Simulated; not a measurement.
# Zr2Mo, a composed functional +U: a self-consistent calculation at fixed positions

Program: an electronic-structure code (development build), plane waves with its own PAW datasets. The cell is a known structure type with other elements put in, at an estimated volume. It was generated, and needn't be a real material.

## Input

Lengths are in Å, energies in eV and positions fractional. Keys for the starting density, mixing and convergence are left out.

```yaml
crystal:
  lattice:
    - [0.0, 3.13093001, 0.0]
    - [3.13093001, 0.0, 0.0]
    - [1.56546501, 1.56546501, -4.49220341]
  atoms:
    - { symbol: Zr, position: [0.328, 0.328, 0.344] }
    - { symbol: Zr, position: [0.672, 0.672, 0.656] }
    - { symbol: Mo, position: [0.0, 0.0, 0.0] }
kpoints:
  mp_grid: { grid: [6, 6, 4], shift: [0.5, 0.5, 0.5] }
magnetization:
  spin_polarized: false
scf:
  occupations: { method: fermi_dirac }
  lower_state_search: "off"
hamiltonian:
  pseudopotentials: { kind: paw }
  xc: { exchange: r2scan, correlation: pbe }
  hubbard:
    projectors: all-electron-ortho-atomic
    sites: [{ species: Mo, l: d, u_eff: 0.81 }]
basis:
  ecutwfc: 500
```

## Result

- Free energy: -13351.9905 eV per cell, -4450.6635 eV per atom (its zero depends on the PAW datasets)
- Energy extrapolated to zero smearing: -13351.9441 eV per cell
- Valence electrons: 38
- k-points at the start of the run: 42
- Spin: not polarised

Electrons near each atom are the smooth valence density's integral over a sphere (radii in Å: Zr 1.40, Mo 1.40). The spheres may overlap, only waves up to 11 Å⁻¹ are summed, and the values aren't ionic charges.

| Atom | Electrons |
|---|---|
| Zr 1 | 11.02 |
| Zr 2 | 11.02 |
| Mo 3 | 13.26 |

Eigenvalues of the Hubbard occupation matrices (for one spin):

- Mo 3 4d: 0.46 0.53 0.58 0.59 0.60

Long-wave Fourier components of the smooth valence density, as its integral over the cell times exp(-iG·r), in electrons:

| h k l | d, Å | Re | Im |
|---|---|---|---|
| 0 0 1 | 4.492 | 1.08 | 0.00 |
| 0 1 0 | 2.957 | 2.10 | 0.00 |
| 0 1 1 | 2.957 | 2.10 | 0.00 |
| 1 0 0 | 2.957 | 2.10 | 0.00 |
| 1 0 1 | 2.957 | 2.10 | 0.00 |
| 0 0 2 | 2.246 | 2.21 | 0.00 |
| 1 1 1 | 2.214 | 12.9 | 0.00 |
| 1 -1 0 | 2.214 | 12.9 | 0.00 |
| 0 1 2 | 2.164 | 12.3 | 0.00 |
| 1 0 2 | 2.164 | 12.3 | 0.00 |
| 0 1 -1 | 2.164 | 12.3 | 0.00 |
| 1 0 -1 | 2.164 | 12.3 | 0.00 |
| 1 1 0 | 1.986 | 0.79 | 0.00 |
| 1 1 2 | 1.986 | 0.79 | 0.00 |

This state isn't known to be the ground state.
